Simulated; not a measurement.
# Se4Ru2Cu, PBEsol with spin-orbit coupling: a self-consistent calculation at fixed positions

Program: an electronic-structure code (development build), plane waves with its own PAW datasets. The cell is a known structure type with other elements put in, at an estimated volume. It was generated, and needn't be a real material.

## Input

Lengths are in Å, energies in eV and positions fractional. Keys for the starting density, mixing and convergence are left out.

```yaml
crystal:
  lattice:
    - [0.0, 3.727288, 0.0]
    - [6.290966, -1.863644, 0.0]
    - [3.047998, 0.0, -5.646569]
  atoms:
    - { symbol: Se, position: [0.118, 0.236, 0.545] }
    - { symbol: Se, position: [0.882, 0.764, 0.455] }
    - { symbol: Se, position: [0.634, 0.268, 0.019] }
    - { symbol: Se, position: [0.366, 0.732, 0.981] }
    - { symbol: Ru, position: [0.734, 0.468, 0.288] }
    - { symbol: Ru, position: [0.266, 0.532, 0.712] }
    - { symbol: Cu, position: [0.0, 0.0, 0.0] }
kpoints:
  mp_grid: { grid: [5, 3, 3], shift: [0.5, 0.5, 0.0] }
magnetization:
  noncollinear: true
  spin_orbit: true
scf:
  occupations: { method: fermi_dirac }
hamiltonian:
  pseudopotentials: { kind: paw_fr }
  xc: pbesol
basis:
  ecutwfc: 420
```

## Result

- Free energy: -39923.6964 eV per cell, -5703.3852 eV per atom (its zero depends on the PAW datasets)
- Energy extrapolated to zero smearing: -39923.6007 eV per cell
- Valence electrons: 115
- k-points at the start of the run: 23
- Spin: spinor wavefunctions, with every site's spin moment under 0.01 μB

Electrons near each atom are the smooth valence density's integral over a sphere (radii in Å: Se 1.40, Ru 1.40, Cu 1.40). The spheres may overlap, only waves up to 11 Å⁻¹ are summed, and the values aren't ionic charges.

| Atom | Electrons |
|---|---|
| Se 1 | 15.13 |
| Se 2 | 15.13 |
| Se 3 | 15.06 |
| Se 4 | 15.06 |
| Ru 5 | 15.15 |
| Ru 6 | 15.15 |
| Cu 7 | 18.59 |

Long-wave Fourier components of the smooth valence density, as its integral over the cell times exp(-iG·r), in electrons:

| h k l | d, Å | Re | Im |
|---|---|---|---|
| 0 0 1 | 5.647 | 11.8 | 0.00 |
| 0 1 0 | 5.536 | -9.99 | 0.00 |
| 0 1 1 | 5.455 | 17.3 | 0.00 |
| 1 0 0 | 3.533 | 14.9 | 0.00 |
| 1 -1 0 | 3.533 | 14.9 | 0.00 |
| 0 1 -1 | 3.255 | 15.8 | 0.00 |
| 1 0 1 | 3.222 | 10.5 | 0.00 |
| 1 -1 -1 | 3.222 | 10.5 | 0.00 |
| 0 1 2 | 3.206 | 16.4 | 0.00 |
| 0 2 1 | 3.145 | 19.3 | 0.00 |
| 0 0 2 | 2.823 | 35.7 | 0.00 |
| 1 0 -1 | 2.809 | -37.0 | 0.00 |
| 1 -1 1 | 2.809 | -37.0 | 0.00 |
| 0 2 0 | 2.768 | -9.75 | 0.00 |

This state isn't known to be the ground state.
